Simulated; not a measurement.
# Cl6Co2, PBE +U: a self-consistent calculation at fixed positions

Program: an electronic-structure code (development build), plane waves with its own PAW datasets. The cell is a known structure type with other elements put in, then strained and with its atoms displaced. It was generated, and needn't be a real material.

## Input

Lengths are in Å, energies in eV and positions fractional. Keys for the starting density, mixing and convergence are left out.

```yaml
crystal:
  lattice:
    - [3.125544, 5.081639, -0.092004]
    - [-2.961812, 4.987108, -0.070748]
    - [-0.019182, -0.084795, 5.420965]
  atoms:
    - { symbol: Cl, position: [0.345248, 0.647906, 0.221383] }
    - { symbol: Cl, position: [0.349196, 0.978794, 0.737776] }
    - { symbol: Cl, position: [0.998108, 0.348135, 0.250641] }
    - { symbol: Cl, position: [0.667328, 0.311846, 0.762456] }
    - { symbol: Cl, position: [0.721466, 0.970386, 0.275631] }
    - { symbol: Cl, position: [0.99329, 0.657689, 0.776244] }
    - { symbol: Co, position: [0.035779, 0.991911, 0.021305], spin: 3, spin_axis: [-0.00354, -0.01564, 0.99987] }
    - { symbol: Co, position: [0.01022, 0.995263, 0.483073], spin: -3, spin_axis: [-0.00354, -0.01564, 0.99987] }
kpoints:
  mp_grid: { grid: [4, 4, 4], shift: [0.5, 0.5, 0.0] }
magnetization:
  noncollinear: true
  spin_orbit: false
scf:
  occupations: { method: fermi_dirac }
hamiltonian:
  pseudopotentials: { kind: paw }
  xc: pbe
  hubbard:
    projectors: all-electron-ortho-atomic
    sites: [{ species: Co, l: d, u_eff: 4.61 }]
basis:
  ecutwfc: 420
```

## Result

- Free energy: -16728.0909 eV per cell, -2091.0114 eV per atom (its zero depends on the PAW datasets)
- Energy extrapolated to zero smearing: -16727.9584 eV per cell
- Valence electrons: 76
- k-points at the start of the run: 64
- Spin: spinor wavefunctions
- Total spin moment of the cell: about (0.0, 0.0, 0.2) μB

Electrons near each atom are the smooth valence density's integral over a sphere (radii in Å: Cl 1.28, Co 1.39). The spheres may overlap, only waves up to 11 Å⁻¹ are summed, and the values aren't ionic charges. The spin moments are the program's own, under a smooth weight round each atom that overlaps its neighbours', so an atom can show some of a neighbour's spin and they needn't add up to the total.

| Atom | Electrons | Spin moment (x, y, z), μB |
|---|---|---|
| Cl 1 | 6.16 | 0.00, 0.00, 0.04 |
| Cl 2 | 6.15 | 0.00, 0.00, 0.05 |
| Cl 3 | 6.19 | 0.00, 0.00, 0.03 |
| Cl 4 | 6.09 | 0.00, 0.00, 0.03 |
| Cl 5 | 6.29 | 0.00, 0.00, -0.03 |
| Cl 6 | 6.11 | 0.00, 0.00, 0.01 |
| Co 7 | 16.44 | -0.01, -0.04, 2.36 |
| Co 8 | 16.50 | 0.01, 0.04, -2.28 |

Eigenvalues of the Hubbard occupation matrices (spin and orbital together):

- Co 7 3d: 0.06 0.19 0.22 0.95 0.97 0.98 0.98 0.99 1.00 1.00
- Co 8 3d: 0.08 0.15 0.28 0.91 0.98 0.98 0.99 0.99 1.00 1.00

Long-wave Fourier components of the smooth valence density, as its integral over the cell times exp(-iG·r), in electrons:

| h k l | d, Å | Re | Im |
|---|---|---|---|
| 0 0 1 | 5.419 | 0.96 | -3.55 |
| 1 0 0 | 5.281 | 30.6 | -2.84 |
| 0 1 0 | 5.135 | 29.1 | 2.36 |
| 1 1 0 | 5.031 | 29.5 | -1.92 |
| 1 0 -1 | 3.825 | 0.28 | 2.00 |
| 0 1 -1 | 3.748 | -2.76 | 3.15 |
| 1 1 -1 | 3.746 | 0.89 | 2.26 |
| 1 0 1 | 3.741 | -0.08 | -7.78 |
| 0 1 1 | 3.707 | -1.45 | -1.05 |
| 1 1 1 | 3.630 | 0.90 | -5.30 |
| 1 -1 0 | 3.042 | 14.9 | -3.19 |
| 2 1 0 | 2.977 | 11.4 | -4.98 |
| 1 2 0 | 2.899 | 16.3 | -2.34 |
| 0 0 2 | 2.709 | 5.55 | 0.28 |

This state isn't known to be the ground state.
